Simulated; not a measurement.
# Lu, PBE: a self-consistent calculation at fixed positions

Program: an electronic-structure code (development build), plane waves with its own PAW datasets. The system is an isolated atom, molecule or cluster in a periodic box.

## Input

Lengths are in Å, energies in eV and positions fractional. Keys for the starting density, mixing and convergence are left out.

```yaml
crystal:
  lattice:
    - [9.301656, 0.0, 0.0]
    - [0.0, 6.490331, 0.0]
    - [0.0, 0.0, 8.981787]
  atoms:
    - { symbol: Lu, position: [0.41949, 0.754815, 0.05786] }
kpoints:
  mp_grid: { grid: [1, 1, 1], shift: [0.0, 0.0, 0.0] }
magnetization:
  spin_polarized: false
scf:
  occupations: { method: fermi_dirac }
  lower_state_search: "off"
hamiltonian:
  pseudopotentials: { kind: paw }
  xc: pbe
basis:
  ecutwfc: 420
```

## Result

- Free energy: -14728.5674 eV per cell, -14728.5674 eV per atom (its zero depends on the PAW datasets)
- Energy extrapolated to zero smearing: -14728.4319 eV per cell
- Valence electrons: 25
- k-points at the start of the run: 1
- Spin: not polarised

Electrons near each atom are the smooth valence density's integral over a sphere (radii in Å: Lu 1.40). The spheres may overlap, only waves up to 11 Å⁻¹ are summed, and the values aren't ionic charges.

| Atom | Electrons |
|---|---|
| Lu 1 | 22.68 |

Long-wave Fourier components of the smooth valence density, as its integral over the cell times exp(-iG·r), in electrons:

| h k l | d, Å | Re | Im |
|---|---|---|---|
| 1 0 0 | 9.302 | -20.7 | -11.5 |
| 0 0 1 | 8.982 | 22.0 | -8.38 |
| 0 1 0 | 6.490 | 0.68 | 22.3 |
| 1 0 1 | 6.461 | -22.2 | -3.18 |
| 1 0 -1 | 6.461 | -14.5 | -17.1 |
| 1 1 0 | 5.323 | 9.79 | -19.0 |
| 1 -1 0 | 5.323 | -10.9 | 18.4 |
| 0 1 1 | 5.261 | 8.18 | 19.7 |
| 0 1 -1 | 5.261 | -6.97 | 20.1 |
| 2 0 0 | 4.651 | 11.0 | 17.6 |
| 1 1 1 | 4.579 | 2.29 | -20.4 |
| 1 1 -1 | 4.579 | 15.3 | -13.7 |
| 1 -1 1 | 4.579 | -3.52 | 20.2 |
| 1 -1 -1 | 4.579 | -16.0 | 12.7 |

This state isn't known to be the ground state.
